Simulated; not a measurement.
# F6VScBaDy2OsO5, PBE: a self-consistent calculation at fixed positions

Program: an electronic-structure code (development build), plane waves with its own PAW datasets. The cell is a stack of two films. It was generated, and needn't be a real material.

## Input

Lengths are in Å, energies in eV and positions fractional. Keys for the starting density, mixing and convergence are left out.

```yaml
crystal:
  lattice:
    - [6.185043, -0.001584, 0.004251]
    - [2.66437, 5.059732, 0.005298]
    - [0.005914, 0.005888, 8.608113]
  atoms:
    - { symbol: F, position: [0.819744, 0.284738, 0.422523] }
    - { symbol: F, position: [0.167676, 0.607682, 0.16194] }
    - { symbol: F, position: [0.303679, 0.744804, 0.416768] }
    - { symbol: F, position: [0.675482, 0.137633, 0.183211] }
    - { symbol: F, position: [0.127852, 0.091, 0.190619] }
    - { symbol: F, position: [0.815337, 0.775894, 0.421017] }
    - { symbol: V, position: [0.286714, 0.267139, 0.062226] }
    - { symbol: Sc, position: [0.992722, 0.90883, 0.29732] }
    - { symbol: Ba, position: [0.366715, 0.354027, 0.725323] }
    - { symbol: Dy, position: [0.002355, 0.014369, 0.83933] }
    - { symbol: Dy, position: [0.72388, 0.668751, 0.623184] }
    - { symbol: Os, position: [0.480355, 0.80153, 0.943003] }
    - { symbol: O, position: [0.390805, 0.871135, 0.702228] }
    - { symbol: O, position: [0.719473, 0.448678, 0.886799] }
    - { symbol: O, position: [0.74179, 0.891521, 0.884532] }
    - { symbol: O, position: [0.005364, 0.294501, 0.56225] }
    - { symbol: O, position: [0.009522, 0.802594, 0.5751] }
kpoints:
  mp_grid: { grid: [4, 4, 2], shift: [0.5, 0.5, 0.5] }
magnetization:
  spin_polarized: false
scf:
  occupations: { method: fermi_dirac }
  lower_state_search: "off"
hamiltonian:
  pseudopotentials: { kind: paw }
  xc: pbe
basis:
  ecutwfc: 420
```

## Result

- Free energy: -51273.7726 eV per cell, -3016.1043 eV per atom (its zero depends on the PAW datasets)
- Energy extrapolated to zero smearing: -51273.0286 eV per cell
- Valence electrons: 162
- k-points at the start of the run: 16
- Spin: not polarised

Electrons near each atom are the smooth valence density's integral over a sphere (radii in Å: F 0.96, V 1.40, Sc 1.40, Ba 1.40, Dy 1.40, Os 1.40, O 0.95). The spheres may overlap, only waves up to 11 Å⁻¹ are summed, and the values aren't ionic charges.

| Atom | Electrons |
|---|---|
| F 1 | 6.63 |
| F 2 | 6.76 |
| F 3 | 6.69 |
| F 4 | 6.68 |
| F 5 | 6.77 |
| F 6 | 6.82 |
| V 7 | 12.06 |
| Sc 8 | 10.56 |
| Ba 9 | 7.43 |
| Dy 10 | 18.07 |
| Dy 11 | 18.48 |
| Os 12 | 15.01 |
| O 13 | 5.68 |
| O 14 | 5.66 |
| O 15 | 5.68 |
| O 16 | 5.49 |
| O 17 | 5.51 |

Long-wave Fourier components of the smooth valence density, as its integral over the cell times exp(-iG·r), in electrons:

| h k l | d, Å | Re | Im |
|---|---|---|---|
| 0 0 1 | 8.608 | 4.63 | 18.0 |
| 1 0 0 | 5.473 | 16.2 | 7.35 |
| 1 1 0 | 5.077 | 6.38 | -12.4 |
| 0 1 0 | 5.060 | 21.9 | 21.7 |
| 1 0 1 | 4.620 | -29.3 | -28.4 |
| 1 0 -1 | 4.618 | -1.28 | -9.96 |
| 1 1 1 | 4.376 | 21.4 | -5.07 |
| 1 1 -1 | 4.369 | -21.1 | 10.3 |
| 0 1 1 | 4.365 | 0.96 | -17.6 |
| 0 1 -1 | 4.360 | 28.1 | -15.0 |
| 0 0 2 | 4.304 | 0.04 | 3.16 |
| 1 0 2 | 3.384 | -21.0 | 10.7 |
| 1 0 -2 | 3.382 | 1.82 | -2.51 |
| 1 1 2 | 3.286 | -11.5 | 18.8 |

This state isn't known to be the ground state.
